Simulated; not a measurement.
# Pr4Pd4Sn4, a composed functional: a self-consistent calculation at fixed positions

Program: an electronic-structure code (development build), plane waves with its own PAW datasets. The cell is a crystal's, with a point defect. It was generated, and needn't be a real material.

## Input

Lengths are in Å, energies in eV and positions fractional. Keys for the starting density, mixing and convergence are left out.

```yaml
crystal:
  lattice:
    - [7.465699, 0.107282, 0.027864]
    - [0.067168, 4.751605, -0.018754]
    - [0.029743, -0.031975, 7.791352]
  atoms:
    - { symbol: Pr, position: [0.006717, 0.207425, 0.679527] }
    - { symbol: Pr, position: [0.498873, 0.763869, 0.186749] }
    - { symbol: Pr, position: [0.50187, 0.16187, 0.803362] }
    - { symbol: Pr, position: [0.999838, 0.709401, 0.298975] }
    - { symbol: Pd, position: [0.216332, 0.280176, 0.093289] }
    - { symbol: Pd, position: [0.284583, 0.801612, 0.581395] }
    - { symbol: Sn, position: [0.672328, 0.271146, 0.414155] }
    - { symbol: Pd, position: [0.804286, 0.696428, 0.90501] }
    - { symbol: Sn, position: [0.292121, 0.268641, 0.422105] }
    - { symbol: Sn, position: [0.185415, 0.711106, 0.900785] }
    - { symbol: Sn, position: [0.807032, 0.234628, 0.079874] }
    - { symbol: Pd, position: [0.714014, 0.738303, 0.611491] }
kpoints:
  mp_grid: { grid: [3, 4, 3], shift: [0.5, 0.5, 0.5] }
magnetization:
  spin_polarized: false
scf:
  occupations: { method: fermi_dirac }
  lower_state_search: "off"
hamiltonian:
  pseudopotentials: { kind: paw }
  xc: { exchange: { rpbe: 0.25, pbe: 0.75 }, correlation: pbesol }
basis:
  ecutwfc: 420
```

## Result

- Free energy: -79876.2418 eV per cell, -6656.3535 eV per atom (its zero depends on the PAW datasets)
- Energy extrapolated to zero smearing: -79875.3450 eV per cell
- Valence electrons: 180
- k-points at the start of the run: 18
- Spin: not polarised

Electrons near each atom are the smooth valence density's integral over a sphere (radii in Å: Pr 1.40, Pd 1.40, Sn 1.40). The spheres may overlap, only waves up to 11 Å⁻¹ are summed, and the values aren't ionic charges.

| Atom | Electrons |
|---|---|
| Pr 1 | 10.48 |
| Pr 2 | 10.44 |
| Pr 3 | 10.45 |
| Pr 4 | 10.44 |
| Pd 5 | 17.39 |
| Pd 6 | 17.45 |
| Sn 7 | 12.45 |
| Pd 8 | 17.46 |
| Sn 9 | 12.58 |
| Sn 10 | 12.47 |
| Sn 11 | 12.45 |
| Pd 12 | 17.39 |

Long-wave Fourier components of the smooth valence density, as its integral over the cell times exp(-iG·r), in electrons:

| h k l | d, Å | Re | Im |
|---|---|---|---|
| 0 0 1 | 7.791 | -0.40 | 7.70 |
| 1 0 0 | 7.463 | 1.95 | -1.83 |
| 1 0 1 | 5.410 | 5.77 | 4.72 |
| 1 0 -1 | 5.369 | 20.7 | 1.79 |
| 0 1 0 | 4.750 | -2.87 | 7.90 |
| 0 1 -1 | 4.071 | 16.8 | -11.3 |
| 1 1 0 | 4.060 | -16.6 | -2.02 |
| 0 1 1 | 4.041 | -30.4 | 2.40 |
| 1 -1 0 | 3.956 | 2.04 | -6.11 |
| 0 0 2 | 3.896 | 16.4 | -9.56 |
| 2 0 0 | 3.732 | -45.9 | -1.76 |
| 1 1 -1 | 3.605 | -14.5 | 8.45 |
| 1 1 1 | 3.596 | -4.41 | 2.60 |
| 1 -1 1 | 3.543 | 7.55 | 5.23 |

This state isn't known to be the ground state.
